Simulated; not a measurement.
# Ti2O4, PBE +U with spin-orbit coupling: a self-consistent calculation at fixed positions

Program: an electronic-structure code (development build), plane waves with its own PAW datasets. The cell is strained, with displaced atoms. It was generated, and needn't be a real material.

## Input

Lengths are in Å, energies in eV and positions fractional. Keys for the starting density, mixing and convergence are left out.

```yaml
crystal:
  lattice:
    - [-1.94789532, 1.94450511, 4.91329257]
    - [1.93656436, -1.91305731, 4.89628903]
    - [1.94116213, 1.90632412, -4.90079282]
  atoms:
    - { symbol: Ti, position: [0.97858167, 0.99184164, 0.96012813], spin: 1, spin_axis: [0.34631, 0.34009, -0.87431] }
    - { symbol: Ti, position: [0.7780209, 0.27045302, 0.54235901], spin: 1, spin_axis: [0.34631, 0.34009, -0.87431] }
    - { symbol: O, position: [0.15673691, 0.16729523, 0.97750363] }
    - { symbol: O, position: [0.93050538, 0.40458722, 0.47373715] }
    - { symbol: O, position: [0.57051869, 0.07569099, 0.51808545] }
    - { symbol: O, position: [0.82063169, 0.8350722, 0.02973511] }
kpoints:
  mp_grid: { grid: [5, 5, 7], shift: [0.0, 0.0, 0.0] }
magnetization:
  noncollinear: true
  spin_orbit: true
scf:
  occupations: { method: cold, width: 0.2168 }
hamiltonian:
  pseudopotentials: { kind: paw_fr }
  xc: pbe
  hubbard:
    projectors: all-electron-ortho-atomic
    sites: [{ species: Ti, l: d, u_eff: 3.72 }]
basis:
  ecutwfc: 420
```

## Result

- Free energy: -7268.5425 eV per cell, -1211.4238 eV per atom (its zero depends on the PAW datasets)
- Energy extrapolated to zero smearing: -7268.5425 eV per cell
- Valence electrons: 48
- k-points at the start of the run: 175
- Spin: spinor wavefunctions, with every site's spin moment under 0.01 μB

Electrons near each atom are the smooth valence density's integral over a sphere (radii in Å: Ti 1.40, O 0.95). The spheres may overlap, only waves up to 11 Å⁻¹ are summed, and the values aren't ionic charges.

| Atom | Electrons |
|---|---|
| Ti 1 | 12.50 |
| Ti 2 | 12.15 |
| O 3 | 5.94 |
| O 4 | 5.84 |
| O 5 | 5.84 |
| O 6 | 5.80 |

Eigenvalues of the Hubbard occupation matrices (spin and orbital together):

- Ti 1 3d: 0.12 0.12 0.17 0.17 0.20 0.20 0.26 0.26 0.34 0.34
- Ti 2 3d: 0.12 0.12 0.17 0.17 0.18 0.18 0.26 0.26 0.33 0.33

Long-wave Fourier components of the smooth valence density, as its integral over the cell times exp(-iG·r), in electrons:

| h k l | d, Å | Re | Im |
|---|---|---|---|
| 1 1 -1 | 4.905 | 0.36 | -0.60 |
| 1 0 -1 | 3.609 | 12.1 | -11.5 |
| 0 1 0 | 3.603 | 12.4 | -12.6 |
| 1 0 0 | 3.592 | 14.3 | 13.6 |
| 0 1 -1 | 3.577 | 10.1 | 10.3 |
| 1 -1 0 | 2.737 | 0.02 | 2.09 |
| 0 0 1 | 2.728 | 0.01 | 3.03 |
| 2 1 -2 | 2.503 | -1.66 | -3.61 |
| 2 1 -1 | 2.500 | -3.18 | 0.84 |
| 1 2 -1 | 2.497 | 0.00 | -2.50 |
| 1 2 -2 | 2.485 | -1.54 | -0.90 |
| 2 2 -2 | 2.452 | 9.57 | -1.51 |
| 2 0 -1 | 2.397 | 1.36 | -1.04 |
| 1 1 0 | 2.387 | 3.34 | -1.19 |

This state isn't known to be the ground state.
